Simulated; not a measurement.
# Se4Na4Cu4N, PBE: a self-consistent calculation at fixed positions

Program: an electronic-structure code (development build), plane waves with its own PAW datasets. The cell is a crystal's, with a point defect. It was generated, and needn't be a real material.

## Input

Lengths are in Å, energies in eV and positions fractional. Keys for the starting density, mixing and convergence are left out.

```yaml
crystal:
  lattice:
    - [8.40586, 0.054309, 0.011402]
    - [0.027154, 4.203853, 0.025965]
    - [0.009483, 0.04319, 7.076813]
  atoms:
    - { symbol: Se, position: [0.133344, 0.232195, 0.702129] }
    - { symbol: Se, position: [0.615188, 0.247124, 0.73092] }
    - { symbol: Se, position: [0.362997, 0.77143, 0.280323] }
    - { symbol: Se, position: [0.853707, 0.733399, 0.270153] }
    - { symbol: Na, position: [0.128998, 0.255322, 0.142555] }
    - { symbol: Na, position: [0.625942, 0.210416, 0.124022] }
    - { symbol: Na, position: [0.377478, 0.77149, 0.852444] }
    - { symbol: Na, position: [0.886663, 0.749645, 0.872776] }
    - { symbol: Cu, position: [0.375609, 0.224094, 0.486312] }
    - { symbol: Cu, position: [0.864111, 0.248158, 0.515318] }
    - { symbol: Cu, position: [0.132314, 0.75015, 0.486719] }
    - { symbol: Cu, position: [0.624191, 0.743765, 0.500916] }
    - { symbol: "N", position: [0.391737, 0.186983, 0.040425] }
kpoints:
  mp_grid: { grid: [2, 4, 3], shift: [0.0, 0.0, 0.0] }
magnetization:
  spin_polarized: false
scf:
  occupations: { method: gaussian, width: 0.1607 }
  lower_state_search: "off"
hamiltonian:
  pseudopotentials: { kind: paw }
  xc: pbe
basis:
  ecutwfc: 420
```

## Result

- Free energy: -54708.4178 eV per cell, -4208.3398 eV per atom (its zero depends on the PAW datasets)
- Energy extrapolated to zero smearing: -54708.3699 eV per cell
- Valence electrons: 181
- k-points at the start of the run: 14
- Spin: not polarised

Electrons near each atom are the smooth valence density's integral over a sphere (radii in Å: Se 1.40, Na 1.40, Cu 1.40, N 1.02). The spheres may overlap, only waves up to 11 Å⁻¹ are summed, and the values aren't ionic charges.

| Atom | Electrons |
|---|---|
| Se 1 | 15.07 |
| Se 2 | 15.05 |
| Se 3 | 15.02 |
| Se 4 | 15.04 |
| Na 5 | 8.32 |
| Na 6 | 8.54 |
| Na 7 | 8.39 |
| Na 8 | 8.23 |
| Cu 9 | 18.43 |
| Cu 10 | 18.32 |
| Cu 11 | 18.42 |
| Cu 12 | 18.35 |
| N 13 | 4.46 |

Long-wave Fourier components of the smooth valence density, as its integral over the cell times exp(-iG·r), in electrons:

| h k l | d, Å | Re | Im |
|---|---|---|---|
| 1 0 0 | 8.405 | -7.11 | -3.91 |
| 0 0 1 | 7.076 | -56.1 | -2.52 |
| 1 0 1 | 5.420 | -5.15 | 0.60 |
| 1 0 -1 | 5.407 | -0.07 | -0.21 |
| 0 1 0 | 4.203 | 8.53 | -3.77 |
| 2 0 0 | 4.203 | -6.92 | 3.47 |
| 1 1 0 | 3.779 | -8.03 | -1.73 |
| 1 -1 0 | 3.740 | -3.40 | -9.30 |
| 0 1 1 | 3.634 | 27.2 | -2.45 |
| 2 0 1 | 3.618 | 30.7 | 11.0 |
| 2 0 -1 | 3.609 | -19.5 | -1.38 |
| 0 1 -1 | 3.595 | -26.1 | -3.12 |
| 0 0 2 | 3.538 | 16.8 | -2.17 |
| 1 1 1 | 3.350 | -2.13 | 13.7 |

This state isn't known to be the ground state.
